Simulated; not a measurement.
# Cr2Tl2, r2SCAN with spin-orbit coupling: a self-consistent calculation at fixed positions

Program: an electronic-structure code (development build), plane waves with its own PAW datasets. The cell is a known structure type with other elements put in, then strained and with its atoms displaced. It was generated, and needn't be a real material.

## Input

Lengths are in Å, energies in eV and positions fractional. Keys for the starting density, mixing and convergence are left out.

```yaml
crystal:
  lattice:
    - [4.254633, -0.002323, 0.000664]
    - [-2.129329, 3.682686, -0.000165]
    - [0.001081, 0.000315, 6.926413]
  atoms:
    - { symbol: Cr, position: [0.306138, 0.639394, 0.034992] }
    - { symbol: Cr, position: [0.617802, 0.34574, 0.469746] }
    - { symbol: Tl, position: [0.306745, 0.597578, 0.361339] }
    - { symbol: Tl, position: [0.666891, 0.313456, 0.859806] }
kpoints:
  mp_grid: { grid: [5, 5, 3], shift: [0.5, 0.5, 0.5] }
magnetization:
  noncollinear: true
  spin_orbit: true
scf:
  occupations: { method: fermi_dirac }
hamiltonian:
  pseudopotentials: { kind: paw_fr }
  xc: r2scan
basis:
  ecutwfc: 500
```

## Result

- Free energy: -29604.2549 eV per cell, -7401.0637 eV per atom (its zero depends on the PAW datasets)
- Energy extrapolated to zero smearing: -29604.0613 eV per cell
- Valence electrons: 54
- k-points at the start of the run: 38
- Spin: spinor wavefunctions, with every site's spin moment under 0.01 μB

Electrons near each atom are the smooth valence density's integral over a sphere (radii in Å: Cr 1.40, Tl 1.40). The spheres may overlap, only waves up to 11 Å⁻¹ are summed, and the values aren't ionic charges.

| Atom | Electrons |
|---|---|
| Cr 1 | 13.21 |
| Cr 2 | 13.28 |
| Tl 3 | 11.86 |
| Tl 4 | 11.44 |

Long-wave Fourier components of the smooth valence density, as its integral over the cell times exp(-iG·r), in electrons:

| h k l | d, Å | Re | Im |
|---|---|---|---|
| 0 0 1 | 6.926 | -0.16 | -5.14 |
| 1 -1 0 | 3.686 | -13.8 | 0.10 |
| 1 0 0 | 3.682 | -18.4 | -3.36 |
| 0 1 0 | 3.682 | -22.8 | -3.49 |
| 0 0 2 | 3.463 | 15.7 | 15.0 |
| 1 -1 1 | 3.254 | 5.00 | 8.59 |
| 1 -1 -1 | 3.253 | -15.3 | 10.1 |
| 1 0 1 | 3.252 | -8.02 | -5.55 |
| 0 1 1 | 3.251 | 10.2 | 13.0 |
| 1 0 -1 | 3.251 | 14.3 | -8.02 |
| 0 1 -1 | 3.251 | -7.31 | 3.18 |
| 1 -1 2 | 2.524 | 1.25 | -4.50 |
| 1 -1 -2 | 2.523 | -9.09 | 2.11 |
| 1 0 2 | 2.523 | -12.4 | -7.49 |

A later search on this cell and these settings reached a state 1154 meV per atom lower, so the state above isn't the ground state.
